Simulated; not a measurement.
# LuO5RuBa2, r2SCAN: a self-consistent calculation at fixed positions

Program: an electronic-structure code (development build), plane waves with its own PAW datasets. The cell is a crystal's, with a point defect. It was generated, and needn't be a real material.

## Input

Lengths are in Å, energies in eV and positions fractional. Keys for the starting density, mixing and convergence are left out.

```yaml
crystal:
  lattice:
    - [-0.004101, 4.037778, 4.002881]
    - [4.072454, -0.238407, 4.237187]
    - [3.960788, 4.160418, -0.12674]
  atoms:
    - { symbol: Lu, position: [0.983937, 0.986884, 0.012982] }
    - { symbol: O, position: [0.269755, 0.719161, 0.264892] }
    - { symbol: O, position: [0.238926, 0.758742, 0.730092] }
    - { symbol: O, position: [0.739754, 0.285556, 0.730386] }
    - { symbol: O, position: [0.258136, 0.264221, 0.726751] }
    - { symbol: O, position: [0.733089, 0.720195, 0.263638] }
    - { symbol: Ru, position: [0.483877, 0.511359, 0.507701] }
    - { symbol: Ba, position: [0.245017, 0.247125, 0.27176] }
    - { symbol: Ba, position: [0.769578, 0.756893, 0.739759] }
kpoints:
  mp_grid: { grid: [4, 4, 4], shift: [0.5, 0.0, 0.0] }
magnetization:
  spin_polarized: false
scf:
  occupations: { method: cold, width: 0.0341 }
  lower_state_search: "off"
hamiltonian:
  pseudopotentials: { kind: paw }
  xc: r2scan
total_charge: 1
basis:
  ecutwfc: 500
```

## Result

- Free energy: -35426.6165 eV per cell, -3936.2907 eV per atom (its zero depends on the PAW datasets)
- Energy extrapolated to zero smearing: -35426.6162 eV per cell
- Valence electrons: 90
- k-points at the start of the run: 32
- Spin: not polarised

Electrons near each atom are the smooth valence density's integral over a sphere (radii in Å: Lu 1.40, O 0.95, Ru 1.40, Ba 1.40). The spheres may overlap, only waves up to 11 Å⁻¹ are summed, and the values aren't ionic charges.

| Atom | Electrons |
|---|---|
| Lu 1 | 23.09 |
| O 2 | 5.69 |
| O 3 | 5.75 |
| O 4 | 5.66 |
| O 5 | 5.65 |
| O 6 | 5.72 |
| Ru 7 | 15.71 |
| Ba 8 | 7.34 |
| Ba 9 | 7.35 |

Long-wave Fourier components of the smooth valence density, as its integral over the cell times exp(-iG·r), in electrons:

| h k l | d, Å | Re | Im |
|---|---|---|---|
| 0 1 0 | 4.996 | 5.14 | 8.24 |
| 0 0 1 | 4.818 | 3.85 | 4.52 |
| 1 0 0 | 4.643 | 7.66 | -4.75 |
| 1 1 1 | 4.638 | 6.31 | 7.72 |
| 1 0 1 | 4.205 | 26.2 | 3.72 |
| 1 1 0 | 4.171 | 26.0 | 3.46 |
| 0 1 1 | 4.017 | 36.5 | -0.33 |
| 0 1 -1 | 3.096 | 20.8 | 2.05 |
| 1 -1 0 | 2.944 | 28.8 | 1.02 |
| 1 2 1 | 2.929 | 28.2 | -0.48 |
| 1 1 2 | 2.867 | 27.8 | -0.87 |
| 1 0 -1 | 2.858 | 27.4 | 4.19 |
| 2 1 1 | 2.843 | 18.3 | 3.54 |
| 1 -1 1 | 2.611 | 10.1 | -6.00 |

This state isn't known to be the ground state.
